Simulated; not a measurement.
# Cr3HgP2, a composed functional: a self-consistent calculation at fixed positions

Program: an electronic-structure code (development build), plane waves with its own PAW datasets. The cell is a crystal's, with a point defect. It was generated, and needn't be a real material.

## Input

Lengths are in Å, energies in eV and positions fractional. Keys for the starting density, mixing and convergence are left out.

```yaml
crystal:
  lattice:
    - [4.484245, -0.005902, 0.01023]
    - [-2.247234, 3.94287, -0.071306]
    - [0.020735, -2.756064, 7.509958]
  atoms:
    - { symbol: Cr, position: [0.204556, 0.396242, 0.609492] }
    - { symbol: Cr, position: [0.792389, 0.585266, 0.378017] }
    - { symbol: Hg, position: [0.009271, 0.986004, 0.002773] }
    - { symbol: P, position: [0.12207, 0.169143, 0.278551] }
    - { symbol: P, position: [0.910542, 0.805837, 0.728444] }
    - { symbol: Cr, position: [0.404572, 0.818381, 0.204793] }
kpoints:
  mp_grid: { grid: [5, 5, 3], shift: [0.5, 0.0, 0.0] }
magnetization:
  spin_polarized: false
scf:
  occupations: { method: gaussian, width: 0.1791 }
  lower_state_search: "off"
hamiltonian:
  pseudopotentials: { kind: paw }
  xc: { exchange: r2scan, correlation: pbe }
total_charge: 1
basis:
  ecutwfc: 500
```

## Result

- Free energy: -25490.0398 eV per cell, -4248.3400 eV per atom (its zero depends on the PAW datasets)
- Energy extrapolated to zero smearing: -25489.9542 eV per cell
- Valence electrons: 71
- k-points at the start of the run: 38
- Spin: not polarised

Electrons near each atom are the smooth valence density's integral over a sphere (radii in Å: Cr 1.40, Hg 1.40, P 1.39). The spheres may overlap, only waves up to 11 Å⁻¹ are summed, and the values aren't ionic charges.

| Atom | Electrons |
|---|---|
| Cr 1 | 12.70 |
| Cr 2 | 12.83 |
| Hg 3 | 19.19 |
| P 4 | 5.23 |
| P 5 | 4.95 |
| Cr 6 | 12.88 |

Long-wave Fourier components of the smooth valence density, as its integral over the cell times exp(-iG·r), in electrons:

| h k l | d, Å | Re | Im |
|---|---|---|---|
| 0 0 1 | 7.463 | 1.27 | -13.4 |
| 0 1 -1 | 3.901 | 16.5 | 9.09 |
| 1 -1 0 | 3.830 | 16.6 | 2.01 |
| 1 0 0 | 3.827 | 15.8 | -7.15 |
| 0 0 2 | 3.731 | 3.06 | -5.60 |
| 1 -1 1 | 3.708 | 0.34 | 7.58 |
| 1 0 -1 | 3.692 | 2.58 | -10.2 |
| 0 1 0 | 3.676 | 3.61 | 9.85 |
| 0 1 -2 | 3.274 | 11.1 | -4.23 |
| 1 0 1 | 3.177 | 11.0 | 5.94 |
| 1 -1 -1 | 3.170 | 11.1 | -8.55 |
| 1 -1 2 | 2.972 | 36.1 | -0.66 |
| 1 0 -2 | 2.957 | 36.4 | -0.99 |
| 0 1 1 | 2.908 | 35.9 | 1.02 |

This state isn't known to be the ground state.
